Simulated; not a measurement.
# Bi2O4HoBr, BLYP: a self-consistent calculation at fixed positions

Program: an electronic-structure code (development build), plane waves with its own PAW datasets. The cell is strained, with displaced atoms. It was generated, and needn't be a real material.

## Input

Lengths are in Å, energies in eV and positions fractional. Keys for the starting density, mixing and convergence are left out.

```yaml
crystal:
  lattice:
    - [3.929637, -0.017159, -0.006537]
    - [-0.017159, 3.911302, -0.008761]
    - [-0.015461, -0.020721, 9.21879]
  atoms:
    - { symbol: Bi, position: [0.502237, 0.521096, 0.73197] }
    - { symbol: Bi, position: [0.497367, 0.496219, 0.262793] }
    - { symbol: O, position: [0.487922, 0.002544, 0.84922] }
    - { symbol: O, position: [0.026157, 0.551397, 0.848899] }
    - { symbol: O, position: [0.483388, 0.987201, 0.147138] }
    - { symbol: O, position: [0.990935, 0.526054, 0.154647] }
    - { symbol: Ho, position: [0.002741, 0.989859, 0.997644] }
    - { symbol: Br, position: [0.031433, 0.987317, 0.506343] }
kpoints:
  mp_grid: { grid: [5, 5, 2], shift: [0.0, 0.0, 0.5] }
magnetization:
  spin_polarized: false
scf:
  occupations: { method: gaussian, width: 0.01 }
  lower_state_search: "off"
hamiltonian:
  pseudopotentials: { kind: paw }
  xc: blyp
basis:
  ecutwfc: 420
```

## Result

- Free energy: -41266.3243 eV per cell, -5158.2905 eV per atom (its zero depends on the PAW datasets)
- Energy extrapolated to zero smearing: -41266.3235 eV per cell
- Valence electrons: 82
- k-points at the start of the run: 25
- Spin: not polarised

Electrons near each atom are the smooth valence density's integral over a sphere (radii in Å: Bi 1.40, O 0.95, Ho 1.40, Br 1.40). The spheres may overlap, only waves up to 11 Å⁻¹ are summed, and the values aren't ionic charges.

| Atom | Electrons |
|---|---|
| Bi 1 | 12.74 |
| Bi 2 | 12.76 |
| O 3 | 5.70 |
| O 4 | 5.72 |
| O 5 | 5.70 |
| O 6 | 5.71 |
| Ho 7 | 18.97 |
| Br 8 | 6.09 |

Long-wave Fourier components of the smooth valence density, as its integral over the cell times exp(-iG·r), in electrons:

| h k l | d, Å | Re | Im |
|---|---|---|---|
| 0 0 1 | 9.219 | 24.3 | 0.51 |
| 0 0 2 | 4.609 | -6.55 | -0.58 |
| 1 0 0 | 3.929 | 0.29 | -2.61 |
| 0 1 0 | 3.911 | 0.76 | 5.20 |
| 1 0 -1 | 3.619 | 12.5 | -0.57 |
| 1 0 1 | 3.610 | 13.6 | -0.15 |
| 0 1 -1 | 3.606 | 15.2 | 1.33 |
| 0 1 1 | 3.595 | 11.8 | 2.89 |
| 0 0 3 | 3.073 | -2.17 | 1.21 |
| 1 0 -2 | 2.995 | 30.4 | -1.14 |
| 0 1 -2 | 2.989 | 31.9 | -1.23 |
| 1 0 2 | 2.985 | 32.1 | 0.33 |
| 0 1 2 | 2.976 | 31.8 | 0.16 |
| 1 -1 0 | 2.784 | 12.5 | -3.10 |

This state isn't known to be the ground state.
